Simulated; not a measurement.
# Ni4As4S4, PBE with spin-orbit coupling: a self-consistent calculation at fixed positions

Program: an electronic-structure code (development build), plane waves with its own PAW datasets. The cell is strained, with displaced atoms. It was generated, and needn't be a real material.

## Input

Lengths are in Å, energies in eV and positions fractional. Keys for the starting density, mixing and convergence are left out.

```yaml
crystal:
  lattice:
    - [5.737814, 0.20496, 0.14866]
    - [0.20496, 5.764166, 0.013864]
    - [0.14866, 0.013864, 5.92681]
  atoms:
    - { symbol: Ni, position: [0.993735, 0.962864, 0.972921] }
    - { symbol: Ni, position: [0.503187, 0.062146, 0.503681] }
    - { symbol: Ni, position: [0.505511, 0.513577, 0.99905] }
    - { symbol: Ni, position: [0.97839, 0.479132, 0.474139] }
    - { symbol: As, position: [0.598147, 0.613674, 0.603503] }
    - { symbol: As, position: [0.884312, 0.395112, 0.107912] }
    - { symbol: As, position: [0.079901, 0.897835, 0.399325] }
    - { symbol: As, position: [0.441946, 0.105105, 0.912051] }
    - { symbol: S, position: [0.3655, 0.374182, 0.369711] }
    - { symbol: S, position: [0.143397, 0.595135, 0.885409] }
    - { symbol: S, position: [0.935218, 0.115633, 0.598359] }
    - { symbol: S, position: [0.610441, 0.93396, 0.121843] }
kpoints:
  mp_grid: { grid: [3, 3, 3], shift: [0.0, 0.5, 0.0] }
magnetization:
  noncollinear: true
  spin_orbit: true
scf:
  occupations: { method: methfessel_paxton, width: 0.0205 }
hamiltonian:
  pseudopotentials: { kind: paw_fr }
  xc: pbe
basis:
  ecutwfc: 420
```

## Result

- Free energy: -46392.1371 eV per cell, -3866.0114 eV per atom (its zero depends on the PAW datasets)
- Energy extrapolated to zero smearing: -46392.1370 eV per cell
- Valence electrons: 156
- k-points at the start of the run: 14
- Spin: spinor wavefunctions, with every site's spin moment under 0.01 μB

Electrons near each atom are the smooth valence density's integral over a sphere (radii in Å: Ni 1.38, As 1.40, S 1.32). The spheres may overlap, only waves up to 11 Å⁻¹ are summed, and the values aren't ionic charges.

| Atom | Electrons |
|---|---|
| Ni 1 | 17.63 |
| Ni 2 | 17.81 |
| Ni 3 | 17.82 |
| Ni 4 | 17.91 |
| As 5 | 13.95 |
| As 6 | 14.11 |
| As 7 | 14.57 |
| As 8 | 14.64 |
| S 9 | 5.50 |
| S 10 | 5.43 |
| S 11 | 5.98 |
| S 12 | 5.93 |

Long-wave Fourier components of the smooth valence density, as the integral over the cell of the density times exp(-iG·r), in electrons:

| h k l | d, Å | Re | Im |
|---|---|---|---|
| 0 0 1 | 5.921 | 0.24 | -1.44 |
| 0 1 0 | 5.753 | -0.28 | -4.80 |
| 1 0 0 | 5.721 | -1.29 | 6.71 |
| 1 0 1 | 4.223 | -4.02 | -15.6 |
| 1 1 0 | 4.209 | 1.62 | -6.17 |
| 0 1 1 | 4.130 | -2.83 | -0.35 |
| 0 1 -1 | 4.122 | 2.92 | -8.53 |
| 1 0 -1 | 4.014 | -5.04 | 16.8 |
| 1 -1 0 | 3.920 | -0.47 | -20.0 |
| 1 1 1 | 3.495 | 28.2 | 2.61 |
| 1 1 -1 | 3.369 | 30.3 | 4.10 |
| 1 -1 1 | 3.320 | 22.5 | 11.8 |
| 1 -1 -1 | 3.220 | 25.7 | -7.37 |
| 0 0 2 | 2.961 | 65.9 | 7.59 |

This state isn't known to be the ground state.
